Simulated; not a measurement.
# Na6Al2P4, a composed functional: a self-consistent calculation at fixed positions

Program: an electronic-structure code (development build), plane waves with its own PAW datasets. The cell is a slab in vacuum. It was generated, and needn't be a real material.

## Input

Lengths are in Å, energies in eV and positions fractional. Keys for the starting density, mixing and convergence are left out.

```yaml
crystal:
  lattice:
    - [5.95746, 0.0, 0.0]
    - [-0.182841, -6.57584, 0.0]
    - [0.0, 0.0, 22.30220894]
  atoms:
    - { symbol: Na, position: [0.168675, 0.562154, 0.38691906] }
    - { symbol: Na, position: [0.706714, 0.555725, 0.38740148] }
    - { symbol: Al, position: [0.177046, 0.041597, 0.38112817] }
    - { symbol: Al, position: [0.737015, 0.032837, 0.38373434] }
    - { symbol: P, position: [0.949528, 0.87174, 0.44199283] }
    - { symbol: P, position: [0.440544, 0.738573, 0.61887183] }
    - { symbol: P, position: [0.952074, 0.340439, 0.61773986] }
    - { symbol: P, position: [0.43917, 0.234595, 0.44059821] }
    - { symbol: Na, position: [0.943639, 0.743365, 0.56527839] }
    - { symbol: Na, position: [0.461532, 0.86437, 0.49921056] }
    - { symbol: Na, position: [0.948035, 0.261677, 0.4896607] }
    - { symbol: Na, position: [0.425848, 0.371448, 0.5630677] }
kpoints:
  mp_grid: { grid: [3, 3, 1], shift: [0.5, 0.5, 0.0] }
magnetization:
  spin_polarized: false
scf:
  occupations: { method: fermi_dirac }
  lower_state_search: "off"
hamiltonian:
  pseudopotentials: { kind: paw }
  xc: { exchange: { b88: 0.55, rpw86: 0.45 }, correlation: lyp }
efield:
  axis: 3
  dipole_correction: true
basis:
  ecutwfc: 420
```

## Result

- Free energy: -13099.1064 eV per cell, -1091.5922 eV per atom (its zero depends on the PAW datasets)
- Energy extrapolated to zero smearing: -13098.9394 eV per cell
- Valence electrons: 80
- k-points at the start of the run: 5
- Spin: not polarised

Electrons near each atom are the smooth valence density's integral over a sphere (radii in Å: Na 1.40, Al 1.40, P 1.39). The spheres may overlap, only waves up to 11 Å⁻¹ are summed, and the values aren't ionic charges.

| Atom | Electrons |
|---|---|
| Na 1 | 8.30 |
| Na 2 | 8.31 |
| Al 3 | 2.22 |
| Al 4 | 2.23 |
| P 5 | 4.86 |
| P 6 | 3.95 |
| P 7 | 3.92 |
| P 8 | 4.51 |
| Na 9 | 8.25 |
| Na 10 | 8.33 |
| Na 11 | 8.32 |
| Na 12 | 8.29 |

Long-wave Fourier components of the smooth valence density, as the integral over the cell of the density times exp(-iG·r), in electrons:

| h k l | d, Å | Re | Im |
|---|---|---|---|
| 0 0 1 | 22.302 | -68.4 | -5.94 |
| 0 0 2 | 11.151 | 40.0 | 8.08 |
| 0 0 3 | 7.434 | -9.48 | -4.99 |
| 0 1 0 | 6.576 | -11.4 | 4.61 |
| 0 1 1 | 6.307 | 8.77 | -1.41 |
| 0 1 -1 | 6.307 | 7.29 | -4.94 |
| 1 0 0 | 5.955 | 2.80 | 0.21 |
| 1 0 1 | 5.754 | -0.96 | -1.98 |
| 1 0 -1 | 5.754 | -3.18 | 1.64 |
| 0 1 2 | 5.664 | -0.10 | -2.68 |
| 0 1 -2 | 5.664 | 1.25 | 1.85 |
| 0 0 4 | 5.576 | -10.4 | -1.82 |
| 1 0 2 | 5.253 | -1.51 | 2.83 |
| 1 0 -2 | 5.253 | 2.09 | -2.72 |

This state isn't known to be the ground state.
